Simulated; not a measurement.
# CaO, a composed functional: a self-consistent calculation at fixed positions

Program: an electronic-structure code (development build), plane waves with its own PAW datasets. The cell matches entry 9006734 of the Crystallography Open Database, at 0.988 times its volume per atom.

## Input

Lengths are in Å, energies in eV and positions fractional. Keys for the starting density, mixing and convergence are left out.

```yaml
crystal:
  lattice:
    - [0.0, 2.44742783, 2.44742783]
    - [2.44742783, 0.0, 2.44742783]
    - [2.44742783, 2.44742783, 0.0]
  atoms:
    - { symbol: Ca, position: [0.0, 0.0, 0.0] }
    - { symbol: O, position: [0.5, 0.5, 0.5] }
kpoints:
  mp_grid: { grid: [6, 6, 6], shift: [0.0, 0.0, 0.0] }
magnetization:
  spin_polarized: false
scf:
  occupations: { method: fermi_dirac, width: 0.0814 }
  lower_state_search: "off"
hamiltonian:
  pseudopotentials: { kind: paw }
  xc: { exchange: b88, correlation: pbe }
basis:
  ecutwfc: 420
```

## Result

- Free energy: -2393.6623 eV per cell, -1196.8311 eV per atom (its zero depends on the PAW datasets)
- Energy extrapolated to zero smearing: -2393.6623 eV per cell
- Valence electrons: 16
- k-points at the start of the run: 16
- Spin: not polarised

Electrons near each atom are the smooth valence density's integral over a sphere (radii in Å: Ca 1.40, O 0.95). The spheres may overlap, only waves up to 11 Å⁻¹ are summed, and the values aren't ionic charges.

| Atom | Electrons |
|---|---|
| Ca 1 | 8.58 |
| O 2 | 5.64 |

Long-wave Fourier components of the smooth valence density, as its integral over the cell times exp(-iG·r), in electrons:

| h k l | d, Å | Re | Im |
|---|---|---|---|
| 0 0 1 | 2.826 | 0.98 | 0.00 |
| 0 1 0 | 2.826 | 0.98 | 0.00 |
| 1 0 0 | 2.826 | 0.98 | 0.00 |
| 1 1 1 | 2.826 | 0.98 | 0.00 |
| 0 1 1 | 2.447 | 8.57 | 0.00 |
| 1 0 1 | 2.447 | 8.57 | 0.00 |
| 1 1 0 | 2.447 | 8.57 | 0.00 |
| 1 2 1 | 1.731 | 5.12 | 0.00 |
| 2 1 1 | 1.731 | 5.12 | 0.00 |
| 0 1 -1 | 1.731 | 5.12 | 0.00 |
| 1 0 -1 | 1.731 | 5.12 | 0.00 |
| 1 1 2 | 1.731 | 5.12 | 0.00 |
| 1 -1 0 | 1.731 | 5.12 | 0.00 |
| 0 1 2 | 1.476 | 0.25 | 0.00 |

This state isn't known to be the ground state.
